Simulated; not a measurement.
# ScB12, a composed functional: a self-consistent calculation at fixed positions

Program: an electronic-structure code (development build), plane waves with its own PAW datasets. The cell is a slab in vacuum. It was generated, and needn't be a real material.

## Input

Lengths are in Å, energies in eV and positions fractional. Keys for the starting density, mixing and convergence are left out.

```yaml
crystal:
  lattice:
    - [5.06236, 0.0, 0.0]
    - [-0.150311, -5.126089, 0.0]
    - [0.0, 0.0, 19.53285349]
  atoms:
    - { symbol: Sc, position: [0.594079, 0.447582, 0.56435803] }
    - { symbol: B, position: [0.417607, 0.574865, 0.43646784] }
    - { symbol: B, position: [0.714709, 0.974746, 0.56327888] }
    - { symbol: B, position: [0.917157, 0.085002, 0.49752818] }
    - { symbol: B, position: [0.082231, 0.297813, 0.5563766] }
    - { symbol: B, position: [0.251197, 0.7746, 0.50151807] }
    - { symbol: B, position: [0.065779, 0.587637, 0.55965778] }
    - { symbol: B, position: [0.76838, 0.255186, 0.4420055] }
    - { symbol: B, position: [0.376621, 0.965571, 0.56483573] }
    - { symbol: B, position: [0.244314, 0.138723, 0.50497664] }
    - { symbol: B, position: [0.776103, 0.59002, 0.43516427] }
    - { symbol: B, position: [0.901496, 0.767538, 0.49636818] }
    - { symbol: B, position: [0.409544, 0.238637, 0.44159793] }
kpoints:
  mp_grid: { grid: [4, 4, 1], shift: [0.0, 0.5, 0.0] }
magnetization:
  spin_polarized: false
scf:
  occupations: { method: fermi_dirac }
  lower_state_search: "off"
hamiltonian:
  pseudopotentials: { kind: paw }
  xc:
    exchange: { pbe: { weight: 1.0, kappa: 1.01, mu: 0.2542 } }
    correlation: pbesol
efield:
  axis: 3
  dipole_correction: true
basis:
  ecutwfc: 420
```

## Result

- Free energy: -4040.7369 eV per cell, -310.8259 eV per atom (its zero depends on the PAW datasets)
- Energy extrapolated to zero smearing: -4040.6426 eV per cell
- Valence electrons: 47
- k-points at the start of the run: 8
- Spin: not polarised

Electrons near each atom are the smooth valence density's integral over a sphere (radii in Å: Sc 1.40, B 1.15). The spheres may overlap, only waves up to 11 Å⁻¹ are summed, and the values aren't ionic charges.

| Atom | Electrons |
|---|---|
| Sc 1 | 9.55 |
| B 2 | 2.79 |
| B 3 | 2.89 |
| B 4 | 3.79 |
| B 5 | 3.47 |
| B 6 | 3.31 |
| B 7 | 3.30 |
| B 8 | 3.07 |
| B 9 | 3.17 |
| B 10 | 3.98 |
| B 11 | 3.03 |
| B 12 | 3.57 |
| B 13 | 3.09 |

Long-wave Fourier components of the smooth valence density, as its integral over the cell times exp(-iG·r), in electrons:

| h k l | d, Å | Re | Im |
|---|---|---|---|
| 0 0 1 | 19.533 | -43.5 | 4.18 |
| 0 0 2 | 9.766 | 34.2 | -7.33 |
| 0 0 3 | 6.511 | -21.8 | 8.85 |
| 0 1 0 | 5.126 | -6.16 | -3.72 |
| 1 0 0 | 5.060 | -4.50 | 3.46 |
| 0 1 1 | 4.958 | 5.69 | 2.59 |
| 0 1 -1 | 4.958 | 4.99 | 4.11 |
| 1 0 1 | 4.899 | 3.42 | -3.92 |
| 1 0 -1 | 4.899 | 4.15 | -2.06 |
| 0 0 4 | 4.883 | 9.42 | -8.63 |
| 0 1 2 | 4.539 | -3.76 | -0.81 |
| 0 1 -2 | 4.539 | -2.46 | -3.84 |
| 1 0 2 | 4.493 | -1.16 | 3.43 |
| 1 0 -2 | 4.493 | -2.51 | -0.02 |

This state isn't known to be the ground state.
